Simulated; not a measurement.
# Mg4Si4Ce2, PBE +U: a self-consistent calculation at fixed positions

Program: an electronic-structure code (development build), plane waves with its own PAW datasets. The cell matches entry 1528260 of the Crystallography Open Database, at 0.989 times its volume per atom.

## Input

Lengths are in Å, energies in eV and positions fractional. Keys for the starting density, mixing and convergence are left out.

```yaml
crystal:
  lattice:
    - [4.234607, 0.0, 0.0]
    - [0.0, 4.234607, 0.0]
    - [0.0, 0.0, 11.48823969]
  atoms:
    - { symbol: Mg, position: [0.0, 0.5, 0.25] }
    - { symbol: Mg, position: [0.0, 0.5, 0.75] }
    - { symbol: Mg, position: [0.5, 0.0, 0.25] }
    - { symbol: Mg, position: [0.5, 0.0, 0.75] }
    - { symbol: Si, position: [0.5, 0.5, 0.12] }
    - { symbol: Si, position: [0.5, 0.5, 0.62] }
    - { symbol: Si, position: [0.5, 0.5, 0.38] }
    - { symbol: Si, position: [0.5, 0.5, 0.88] }
    - { symbol: Ce, position: [0.0, 0.0, 0.0] }
    - { symbol: Ce, position: [0.0, 0.0, 0.5] }
kpoints:
  mp_grid: { grid: [4, 4, 2], shift: [0.0, 0.0, 0.5] }
magnetization:
  spin_polarized: true
scf:
  occupations: { method: cold, width: 0.0208 }
hamiltonian:
  pseudopotentials: { kind: paw }
  xc: pbe
  hubbard:
    projectors: all-electron-ortho-atomic
    sites: [{ species: Ce, l: f, u: 7.14, j: 0.76 }]
basis:
  ecutwfc: 420
```

## Result

- Free energy: -23391.2119 eV per cell, -2339.1212 eV per atom (its zero depends on the PAW datasets)
- Energy extrapolated to zero smearing: -23391.2120 eV per cell
- Valence electrons: 80
- k-points at the start of the run: 16 (the crystal's symmetry wasn't imposed)
- Spin: collinear
- Total spin moment of the cell: about 2.0 μB

Electrons near each atom are the smooth valence density's integral over a sphere (radii in Å: Mg 1.40, Si 1.40, Ce 1.40). The spheres may overlap, only waves up to 11 Å⁻¹ are summed, and the values aren't ionic charges. The spin moments are the program's own, from other spheres that don't overlap.

| Atom | Electrons | Spin moment, μB |
|---|---|---|
| Mg 1 | 9.25 | 0.00 |
| Mg 2 | 9.25 | 0.00 |
| Mg 3 | 9.25 | 0.00 |
| Mg 4 | 9.25 | 0.00 |
| Si 5 | 3.36 | -0.01 |
| Si 6 | 3.36 | -0.01 |
| Si 7 | 3.36 | -0.01 |
| Si 8 | 3.36 | -0.01 |
| Ce 9 | 9.26 | 1.00 |
| Ce 10 | 9.26 | 1.00 |

Long-wave Fourier components of the smooth valence density, as its integral over the cell times exp(-iG·r), in electrons:

| h k l | d, Å | Re | Im |
|---|---|---|---|
| 0 0 2 | 5.744 | -16.8 | 0.00 |
| 0 1 0 | 4.235 | 5.49 | 0.00 |
| 1 0 0 | 4.235 | 5.49 | 0.00 |
| 0 1 2 | 3.409 | 10.7 | 0.00 |
| 0 1 -2 | 3.409 | 10.7 | 0.00 |
| 1 0 2 | 3.409 | 10.7 | 0.00 |
| 1 0 -2 | 3.409 | 10.7 | 0.00 |
| 1 1 0 | 2.994 | -15.1 | 0.00 |
| 1 -1 0 | 2.994 | -15.1 | 0.00 |
| 0 0 4 | 2.872 | 32.2 | 0.00 |
| 1 1 2 | 2.655 | 34.1 | 0.00 |
| 1 1 -2 | 2.655 | 34.1 | 0.00 |
| 1 -1 2 | 2.655 | 34.1 | 0.00 |
| 1 -1 -2 | 2.655 | 34.1 | 0.00 |

This state isn't known to be the ground state. An open f shell has many self-consistent states, and a run often ends in a higher one.
